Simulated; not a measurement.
# La4S8Ag4, PBE: a self-consistent calculation at fixed positions

Program: an electronic-structure code (development build), plane waves with its own PAW datasets. The cell is a known structure type with other elements put in, at an estimated volume. It was generated, and needn't be a real material.

## Input

Lengths are in Å, energies in eV and positions fractional. Keys for the starting density, mixing and convergence are left out.

```yaml
crystal:
  lattice:
    - [6.904459, 0.0, 0.0]
    - [0.0, 13.85917, 0.0]
    - [0.0, 0.0, 4.190916]
  atoms:
    - { symbol: La, position: [0.2897, 0.1293, 0.231] }
    - { symbol: La, position: [0.2103, 0.8707, 0.731] }
    - { symbol: La, position: [0.7897, 0.3707, 0.769] }
    - { symbol: La, position: [0.7103, 0.6293, 0.269] }
    - { symbol: S, position: [0.4849, 0.0268, 0.7319] }
    - { symbol: S, position: [0.0151, 0.9732, 0.2319] }
    - { symbol: S, position: [0.9849, 0.4732, 0.2681] }
    - { symbol: S, position: [0.5151, 0.5268, 0.7681] }
    - { symbol: S, position: [0.0888, 0.228, 0.7366] }
    - { symbol: S, position: [0.4112, 0.772, 0.2366] }
    - { symbol: S, position: [0.5888, 0.272, 0.2634] }
    - { symbol: S, position: [0.9112, 0.728, 0.7634] }
    - { symbol: Ag, position: [0.295, 0.3783, 0.0002] }
    - { symbol: Ag, position: [0.205, 0.6217, 0.5002] }
    - { symbol: Ag, position: [0.795, 0.1217, 0.9998] }
    - { symbol: Ag, position: [0.705, 0.8783, 0.4998] }
kpoints:
  mp_grid: { grid: [3, 2, 4], shift: [0.0, 0.5, 0.5] }
magnetization:
  spin_polarized: false
scf:
  occupations: { method: methfessel_paxton, width: 0.1888 }
  lower_state_search: "off"
hamiltonian:
  pseudopotentials: { kind: paw }
  xc: pbe
basis:
  ecutwfc: 420
```

## Result

- Free energy: -62600.6167 eV per cell, -3912.5385 eV per atom (its zero depends on the PAW datasets)
- Energy extrapolated to zero smearing: -62600.6167 eV per cell
- Valence electrons: 168
- k-points at the start of the run: 4
- Spin: not polarised

Electrons near each atom are the smooth valence density's integral over a sphere (radii in Å: La 1.40, S 1.32, Ag 1.40). The spheres may overlap, only waves up to 11 Å⁻¹ are summed, and the values aren't ionic charges.

| Atom | Electrons |
|---|---|
| La 1 | 8.21 |
| La 2 | 8.21 |
| La 3 | 8.21 |
| La 4 | 8.21 |
| S 5 | 5.36 |
| S 6 | 5.36 |
| S 7 | 5.36 |
| S 8 | 5.36 |
| S 9 | 5.36 |
| S 10 | 5.36 |
| S 11 | 5.36 |
| S 12 | 5.36 |
| Ag 13 | 17.89 |
| Ag 14 | 17.89 |
| Ag 15 | 17.89 |
| Ag 16 | 17.89 |

Long-wave Fourier components of the smooth valence density, as its integral over the cell times exp(-iG·r), in electrons:

| h k l | d, Å | Re | Im |
|---|---|---|---|
| 0 2 0 | 6.930 | 0.63 | 0.00 |
| 1 1 0 | 6.180 | 0.00 | 21.9 |
| 1 -1 0 | 6.180 | 0.00 | 21.9 |
| 1 2 0 | 4.891 | 0.00 | -9.15 |
| 1 -2 0 | 4.891 | 0.00 | 9.15 |
| 0 1 1 | 4.011 | 0.00 | -41.7 |
| 0 1 -1 | 4.011 | 0.00 | -41.7 |
| 1 3 0 | 3.840 | 0.00 | -18.6 |
| 1 -3 0 | 3.840 | 0.00 | -18.6 |
| 0 2 1 | 3.586 | -12.2 | 0.00 |
| 0 2 -1 | 3.586 | 12.2 | 0.00 |
| 1 0 1 | 3.583 | 0.00 | 3.12 |
| 1 0 -1 | 3.583 | 0.00 | -3.12 |
| 1 1 1 | 3.469 | 12.1 | 6.79 |

This state isn't known to be the ground state.
